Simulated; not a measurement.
# Ag2Yb2, PBE: a self-consistent calculation at fixed positions

Program: an electronic-structure code (development build), plane waves with its own PAW datasets. The cell matches entry 2310067 of the Crystallography Open Database, at 0.989 times its volume per atom.

## Input

Lengths are in Å, energies in eV and positions fractional. Keys for the starting density, mixing and convergence are left out.

```yaml
crystal:
  lattice:
    - [3.66488796, 0.0, 3.66488796]
    - [0.0, 3.66488796, 0.0]
    - [3.66488796, 0.0, -3.66488796]
  atoms:
    - { symbol: Ag, position: [0.0, 0.0, 0.0] }
    - { symbol: Ag, position: [0.5, 0.0, 0.5] }
    - { symbol: Yb, position: [0.0, 0.5, 0.5] }
    - { symbol: Yb, position: [0.5, 0.5, 0.0] }
kpoints:
  mp_grid: { grid: [4, 5, 4], shift: [0.5, 0.0, 0.5] }
magnetization:
  spin_polarized: false
scf:
  occupations: { method: fermi_dirac }
hamiltonian:
  pseudopotentials: { kind: paw }
  xc: pbe
basis:
  ecutwfc: 420
```

## Result

- Free energy: -42772.5472 eV per cell, -10693.1368 eV per atom (its zero depends on the PAW datasets)
- Energy extrapolated to zero smearing: -42772.4168 eV per cell
- Valence electrons: 86
- k-points at the start of the run: 9
- Spin: not polarised

Electrons near each atom are the smooth valence density's integral over a sphere (radii in Å: Ag 1.40, Yb 1.40). The spheres may overlap, only waves up to 11 Å⁻¹ are summed, and the values aren't ionic charges.

| Atom | Electrons |
|---|---|
| Ag 1 | 18.07 |
| Ag 2 | 18.07 |
| Yb 3 | 22.00 |
| Yb 4 | 22.00 |

Long-wave Fourier components of the smooth valence density, as its integral over the cell times exp(-iG·r), in electrons:

| h k l | d, Å | Re | Im |
|---|---|---|---|
| 1 0 -1 | 3.665 | -7.74 | 0.00 |
| 0 1 0 | 3.665 | -7.72 | 0.00 |
| 1 0 1 | 3.665 | -7.74 | 0.00 |
| 0 0 2 | 2.591 | 52.2 | 0.00 |
| 1 1 -1 | 2.591 | 52.2 | 0.00 |
| 1 -1 -1 | 2.591 | 52.2 | 0.00 |
| 2 0 0 | 2.591 | 52.2 | 0.00 |
| 1 1 1 | 2.591 | 52.2 | 0.00 |
| 1 -1 1 | 2.591 | 52.2 | 0.00 |
| 0 1 2 | 2.116 | -7.54 | 0.00 |
| 0 1 -2 | 2.116 | -7.54 | 0.00 |
| 2 1 0 | 2.116 | -7.54 | 0.00 |
| 2 -1 0 | 2.116 | -7.54 | 0.00 |
| 2 0 -2 | 1.832 | 36.2 | 0.00 |

This state isn't known to be the ground state.
